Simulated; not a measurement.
# Mn4Ge4Ce2, PBE: a self-consistent calculation at fixed positions

Program: an electronic-structure code (development build), plane waves with its own PAW datasets. The cell is a known structure type with other elements put in, then strained and with its atoms displaced. It was generated, and needn't be a real material.

## Input

Lengths are in Å, energies in eV and positions fractional. Keys for the starting density, mixing and convergence are left out.

```yaml
crystal:
  lattice:
    - [4.276415, 0.052938, 0.043551]
    - [0.052938, 4.18294, -0.012063]
    - [0.103639, -0.028706, 10.245177]
  atoms:
    - { symbol: Mn, position: [0.998067, 0.996292, 0.988465] }
    - { symbol: Mn, position: [0.502569, 0.497578, 0.008384] }
    - { symbol: Ge, position: [0.996178, 0.496739, 0.863107] }
    - { symbol: Ge, position: [0.49128, 0.021083, 0.149052] }
    - { symbol: Ce, position: [0.032452, 0.508686, 0.254684] }
    - { symbol: Ce, position: [0.51684, 0.001334, 0.746701] }
    - { symbol: Ge, position: [0.002734, 0.978331, 0.498271] }
    - { symbol: Ge, position: [0.495919, 0.495445, 0.501469] }
    - { symbol: Mn, position: [0.034066, 0.501301, 0.631961] }
    - { symbol: Mn, position: [0.482855, 0.998691, 0.370014] }
kpoints:
  mp_grid: { grid: [4, 4, 2], shift: [0.0, 0.5, 0.0] }
magnetization:
  spin_polarized: false
scf:
  occupations: { method: fermi_dirac }
  lower_state_search: "off"
hamiltonian:
  pseudopotentials: { kind: paw }
  xc: pbe
basis:
  ecutwfc: 420
```

## Result

- Free energy: -45927.3892 eV per cell, -4592.7389 eV per atom (its zero depends on the PAW datasets)
- Energy extrapolated to zero smearing: -45927.0149 eV per cell
- Valence electrons: 140
- k-points at the start of the run: 16
- Spin: not polarised

Electrons near each atom are the smooth valence density's integral over a sphere (radii in Å: Mn 1.40, Ge 1.40, Ce 1.40). The spheres may overlap, only waves up to 11 Å⁻¹ are summed, and the values aren't ionic charges.

| Atom | Electrons |
|---|---|
| Mn 1 | 14.43 |
| Mn 2 | 14.45 |
| Ge 3 | 13.30 |
| Ge 4 | 13.28 |
| Ce 5 | 9.29 |
| Ce 6 | 9.30 |
| Ge 7 | 13.16 |
| Ge 8 | 13.18 |
| Mn 9 | 14.77 |
| Mn 10 | 14.86 |

Long-wave Fourier components of the smooth valence density, as its integral over the cell times exp(-iG·r), in electrons:

| h k l | d, Å | Re | Im |
|---|---|---|---|
| 0 0 1 | 10.243 | -1.49 | -0.26 |
| 0 0 2 | 5.122 | 26.0 | 1.15 |
| 1 0 0 | 4.275 | -0.31 | -5.22 |
| 0 1 0 | 4.182 | -0.18 | 0.11 |
| 1 0 1 | 3.974 | -1.01 | 26.2 |
| 1 0 -1 | 3.917 | 2.68 | -19.7 |
| 0 1 -1 | 3.880 | -0.08 | 18.1 |
| 0 1 1 | 3.864 | -1.29 | -22.6 |
| 0 0 3 | 3.414 | 1.23 | 2.43 |
| 1 0 2 | 3.315 | -0.54 | 2.66 |
| 1 0 -2 | 3.249 | 3.13 | -0.99 |
| 0 1 -2 | 3.249 | -0.20 | -3.58 |
| 0 1 2 | 3.230 | -2.55 | 6.24 |
| 1 1 0 | 3.028 | -8.83 | 5.24 |

This state isn't known to be the ground state.
